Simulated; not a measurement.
# Co2VPd, r2SCAN: a self-consistent calculation at fixed positions

Program: an electronic-structure code (development build), plane waves with its own PAW datasets. The cell is a known structure type with other elements put in, then strained and with its atoms displaced. It was generated, and needn't be a real material.

## Input

Lengths are in Å, energies in eV and positions fractional. Keys for the starting density, mixing and convergence are left out.

```yaml
crystal:
  lattice:
    - [0.003527, 2.907607, 2.944431]
    - [2.938367, -0.001412, 2.949371]
    - [2.881117, 2.855297, 0.055838]
  atoms:
    - { symbol: Co, position: [0.231877, 0.256317, 0.233321] }
    - { symbol: Co, position: [0.777745, 0.719984, 0.797261] }
    - { symbol: V, position: [0.542819, 0.493235, 0.457818] }
    - { symbol: Pd, position: [0.071757, 0.917309, 0.014368] }
kpoints:
  mp_grid: { grid: [5, 5, 6], shift: [0.0, 0.0, 0.5] }
magnetization:
  spin_polarized: false
scf:
  occupations: { method: fermi_dirac }
  lower_state_search: "off"
hamiltonian:
  pseudopotentials: { kind: paw }
  xc: r2scan
basis:
  ecutwfc: 500
```

## Result

- Free energy: -20164.4459 eV per cell, -5041.1115 eV per atom (its zero depends on the PAW datasets)
- Energy extrapolated to zero smearing: -20164.3633 eV per cell
- Valence electrons: 65
- k-points at the start of the run: 75
- Spin: not polarised

Electrons near each atom are the smooth valence density's integral over a sphere (radii in Å: Co 1.39, V 1.40, Pd 1.40). The spheres may overlap, only waves up to 11 Å⁻¹ are summed, and the values aren't ionic charges.

| Atom | Electrons |
|---|---|
| Co 1 | 17.15 |
| Co 2 | 17.16 |
| V 3 | 12.55 |
| Pd 4 | 17.78 |

Long-wave Fourier components of the smooth valence density, as its integral over the cell times exp(-iG·r), in electrons:

| h k l | d, Å | Re | Im |
|---|---|---|---|
| 0 1 0 | 3.376 | -1.04 | 5.70 |
| 1 1 1 | 3.373 | -2.45 | -0.31 |
| 1 0 0 | 3.369 | 6.58 | -3.23 |
| 0 0 1 | 3.288 | 9.15 | -3.98 |
| 1 1 0 | 2.918 | -5.59 | -2.19 |
| 0 1 1 | 2.907 | -6.71 | 7.78 |
| 1 0 1 | 2.881 | -5.38 | -2.90 |
| 1 2 1 | 2.082 | 32.4 | 4.65 |
| 2 1 1 | 2.069 | 30.8 | -6.36 |
| 1 -1 0 | 2.066 | 28.8 | -10.1 |
| 1 0 -1 | 2.038 | 31.3 | -4.29 |
| 0 1 -1 | 2.032 | 29.9 | 6.18 |
| 1 1 2 | 2.027 | 30.3 | -1.72 |
| 2 2 1 | 1.773 | 5.66 | 1.19 |

This state isn't known to be the ground state.
